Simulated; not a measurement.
# ErBe3, PBE: a self-consistent calculation at fixed positions

Program: an electronic-structure code (development build), plane waves with its own PAW datasets. The cell is a known structure type with other elements put in, then strained and with its atoms displaced. It was generated, and needn't be a real material.

## Input

Lengths are in Å, energies in eV and positions fractional. Keys for the starting density, mixing and convergence are left out.

```yaml
crystal:
  lattice:
    - [3.592876, 0.013118, -0.003213]
    - [0.013118, 3.60063, -0.036317]
    - [-0.003213, -0.036317, 3.688395]
  atoms:
    - { symbol: Er, position: [0.01111, 0.961299, 0.963696] }
    - { symbol: Be, position: [0.018396, 0.549571, 0.512886] }
    - { symbol: Be, position: [0.535177, 0.982321, 0.439289] }
    - { symbol: Be, position: [0.521719, 0.583941, 0.033467] }
kpoints:
  mp_grid: { grid: [5, 5, 5], shift: [0.0, 0.5, 0.5] }
magnetization:
  spin_polarized: false
scf:
  occupations: { method: fermi_dirac }
  lower_state_search: "off"
hamiltonian:
  pseudopotentials: { kind: paw }
  xc: pbe
basis:
  ecutwfc: 420
```

## Result

- Free energy: -12360.2663 eV per cell, -3090.0666 eV per atom (its zero depends on the PAW datasets)
- Energy extrapolated to zero smearing: -12360.0499 eV per cell
- Valence electrons: 28
- k-points at the start of the run: 63
- Spin: not polarised

Electrons near each atom are the smooth valence density's integral over a sphere (radii in Å: Er 1.40, Be 1.31). The spheres may overlap, only waves up to 11 Å⁻¹ are summed, and the values aren't ionic charges.

| Atom | Electrons |
|---|---|
| Er 1 | 20.62 |
| Be 2 | 2.10 |
| Be 3 | 2.09 |
| Be 4 | 2.24 |

Long-wave Fourier components of the smooth valence density, as its integral over the cell times exp(-iG·r), in electrons:

| h k l | d, Å | Re | Im |
|---|---|---|---|
| 0 0 1 | 3.688 | 15.2 | 3.20 |
| 0 1 0 | 3.600 | 15.0 | 4.87 |
| 1 0 0 | 3.593 | 15.3 | -0.90 |
| 0 1 -1 | 2.602 | 12.7 | 0.37 |
| 1 0 -1 | 2.576 | 11.9 | -4.06 |
| 1 0 1 | 2.571 | 12.4 | 2.31 |
| 1 1 0 | 2.552 | 12.3 | 2.15 |
| 0 1 1 | 2.551 | 11.3 | 5.72 |
| 1 -1 0 | 2.534 | 11.9 | -3.72 |
| 1 1 -1 | 2.114 | 10.9 | -0.79 |
| 1 -1 1 | 2.101 | 10.9 | -0.80 |
| 1 1 1 | 2.084 | 9.83 | 4.09 |
| 1 -1 -1 | 2.076 | 9.11 | -5.42 |
| 0 0 2 | 1.844 | 8.17 | 4.06 |

This state isn't known to be the ground state.
